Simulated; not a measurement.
# Fe4O8H4, a composed functional: a self-consistent calculation at fixed positions

Program: an electronic-structure code (development build), plane waves with its own PAW datasets. The cell is a known structure type with other elements put in, at an estimated volume. It was generated, and needn't be a real material.

## Input

Lengths are in Å, energies in eV and positions fractional. Keys for the starting density, mixing and convergence are left out.

```yaml
crystal:
  lattice:
    - [9.34542544, 0.0, 0.0]
    - [0.0, 2.83861465, 0.0]
    - [0.0, 0.0, 4.31760767]
  atoms:
    - { symbol: Fe, position: [0.3556, 0.25, 0.55083] }
    - { symbol: Fe, position: [0.1444, 0.75, 0.05083] }
    - { symbol: Fe, position: [0.8556, 0.25, 0.94917] }
    - { symbol: Fe, position: [0.6444, 0.75, 0.44917] }
    - { symbol: O, position: [0.1927, 0.25, 0.3001] }
    - { symbol: O, position: [0.3073, 0.75, 0.8001] }
    - { symbol: O, position: [0.6927, 0.25, 0.1999] }
    - { symbol: O, position: [0.8073, 0.75, 0.6999] }
    - { symbol: O, position: [0.4437, 0.75, 0.3056] }
    - { symbol: O, position: [0.0563, 0.25, 0.8056] }
    - { symbol: O, position: [0.9437, 0.75, 0.1944] }
    - { symbol: O, position: [0.5563, 0.25, 0.6944] }
    - { symbol: H, position: [0.423767, 0.75, 0.09535] }
    - { symbol: H, position: [0.076233, 0.25, 0.59535] }
    - { symbol: H, position: [0.923767, 0.75, 0.40465] }
    - { symbol: H, position: [0.576233, 0.25, 0.90465] }
kpoints:
  mp_grid: { grid: [2, 6, 4], shift: [0.0, 0.0, 0.0] }
magnetization:
  spin_polarized: false
scf:
  occupations: { method: fermi_dirac }
  lower_state_search: "off"
hamiltonian:
  pseudopotentials: { kind: paw }
  xc: { exchange: r2scan, correlation: pbe }
basis:
  ecutwfc: 500
```

## Result

- Free energy: -22552.8428 eV per cell, -1409.5527 eV per atom (its zero depends on the PAW datasets)
- Energy extrapolated to zero smearing: -22552.6937 eV per cell
- Valence electrons: 116
- k-points at the start of the run: 24
- Spin: not polarised

Electrons near each atom are the smooth valence density's integral over a sphere (radii in Å: Fe 1.40, O 0.95, H 0.66). The spheres may overlap, only waves up to 11 Å⁻¹ are summed, and the values aren't ionic charges.

| Atom | Electrons |
|---|---|
| Fe 1 | 17.12 |
| Fe 2 | 17.12 |
| Fe 3 | 17.12 |
| Fe 4 | 17.12 |
| O 5 | 5.83 |
| O 6 | 5.83 |
| O 7 | 5.83 |
| O 8 | 5.83 |
| O 9 | 6.03 |
| O 10 | 6.03 |
| O 11 | 6.03 |
| O 12 | 6.03 |
| H 13 | 1.19 |
| H 14 | 1.19 |
| H 15 | 1.19 |
| H 16 | 1.19 |

Long-wave Fourier components of the smooth valence density, as its integral over the cell times exp(-iG·r), in electrons:

| h k l | d, Å | Re | Im |
|---|---|---|---|
| 2 0 0 | 4.673 | -11.4 | 0.00 |
| 1 0 1 | 3.920 | 32.4 | 0.00 |
| 1 0 -1 | 3.920 | 32.4 | 0.00 |
| 2 0 1 | 3.171 | -13.4 | 0.00 |
| 2 0 -1 | 3.171 | 13.4 | 0.00 |
| 3 0 1 | 2.526 | -28.6 | 0.00 |
| 3 0 -1 | 2.526 | -28.6 | 0.00 |
| 2 1 0 | 2.426 | 17.2 | 0.00 |
| 2 -1 0 | 2.426 | -17.2 | 0.00 |
| 0 1 1 | 2.372 | 13.1 | 0.00 |
| 0 1 -1 | 2.372 | -13.1 | 0.00 |
| 4 0 0 | 2.336 | -30.5 | 0.00 |
| 1 1 1 | 2.299 | 31.4 | 0.00 |
| 1 1 -1 | 2.299 | 31.4 | 0.00 |

This state isn't known to be the ground state.
